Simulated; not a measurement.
# Ag3O6In3, LDA: a self-consistent calculation at fixed positions

Program: an electronic-structure code (development build), plane waves with its own PAW datasets. The cell is a slab in vacuum. It was generated, and needn't be a real material.

## Input

Lengths are in Å, energies in eV and positions fractional. Keys for the starting density, mixing and convergence are left out.

```yaml
crystal:
  lattice:
    - [3.220141, 0.0, 0.0]
    - [-1.643749, 6.270512, 0.0]
    - [0.0, 0.0, 24.02455496]
  atoms:
    - { symbol: Ag, position: [0.101823, 0.969139, 0.36319926] }
    - { symbol: Ag, position: [0.594062, 0.914035, 0.47648947] }
    - { symbol: Ag, position: [0.058423, 0.868034, 0.59289135] }
    - { symbol: O, position: [0.289969, 0.30918, 0.37996623] }
    - { symbol: O, position: [0.777693, 0.239572, 0.48917701] }
    - { symbol: O, position: [0.251297, 0.173617, 0.60026373] }
    - { symbol: O, position: [0.014404, 0.662661, 0.35380468] }
    - { symbol: O, position: [0.44717, 0.602961, 0.46653351] }
    - { symbol: O, position: [0.946678, 0.534374, 0.57432902] }
    - { symbol: In, position: [0.857202, 0.455654, 0.42365492] }
    - { symbol: In, position: [0.375489, 0.402896, 0.53899009] }
    - { symbol: In, position: [0.756374, 0.339051, 0.64619532] }
kpoints:
  mp_grid: { grid: [6, 3, 1], shift: [0.0, 0.0, 0.0] }
magnetization:
  spin_polarized: false
scf:
  occupations: { method: cold, width: 0.2026 }
  lower_state_search: "off"
hamiltonian:
  pseudopotentials: { kind: paw }
  xc: lda
efield:
  axis: 3
  dipole_correction: true
  amplitude: 0.279
basis:
  ecutwfc: 420
```

## Result

- Free energy: -42068.1902 eV per cell, -3505.6825 eV per atom (its zero depends on the PAW datasets)
- Energy extrapolated to zero smearing: -42068.1885 eV per cell
- Valence electrons: 132
- k-points at the start of the run: 10
- Spin: not polarised

Electrons near each atom are the smooth valence density's integral over a sphere (radii in Å: Ag 1.40, O 0.95, In 1.40). The spheres may overlap, only waves up to 11 Å⁻¹ are summed, and the values aren't ionic charges.

| Atom | Electrons |
|---|---|
| Ag 1 | 18.04 |
| Ag 2 | 18.20 |
| Ag 3 | 18.20 |
| O 4 | 5.52 |
| O 5 | 5.65 |
| O 6 | 5.74 |
| O 7 | 5.44 |
| O 8 | 5.73 |
| O 9 | 5.76 |
| In 10 | 11.91 |
| In 11 | 12.07 |
| In 12 | 11.60 |

Long-wave Fourier components of the smooth valence density, as its integral over the cell times exp(-iG·r), in electrons:

| h k l | d, Å | Re | Im |
|---|---|---|---|
| 0 0 1 | 24.025 | -108 | -3.65 |
| 0 0 2 | 12.012 | 52.3 | 3.48 |
| 0 0 3 | 8.008 | 2.32 | 1.05 |
| 0 1 0 | 6.271 | 5.00 | -0.72 |
| 0 1 1 | 6.067 | 4.40 | -7.06 |
| 0 1 -1 | 6.067 | -10.3 | 6.02 |
| 0 0 4 | 6.006 | -28.3 | -6.08 |
| 0 1 2 | 5.559 | -9.15 | 9.34 |
| 0 1 -2 | 5.559 | 5.52 | -3.38 |
| 0 1 3 | 4.937 | 6.02 | -3.39 |
| 0 1 -3 | 4.937 | 6.05 | -4.70 |
| 0 0 5 | 4.805 | 21.6 | 5.83 |
| 0 1 4 | 4.337 | 0.88 | -5.32 |
| 0 1 -4 | 4.337 | -13.2 | 9.91 |

This state isn't known to be the ground state.
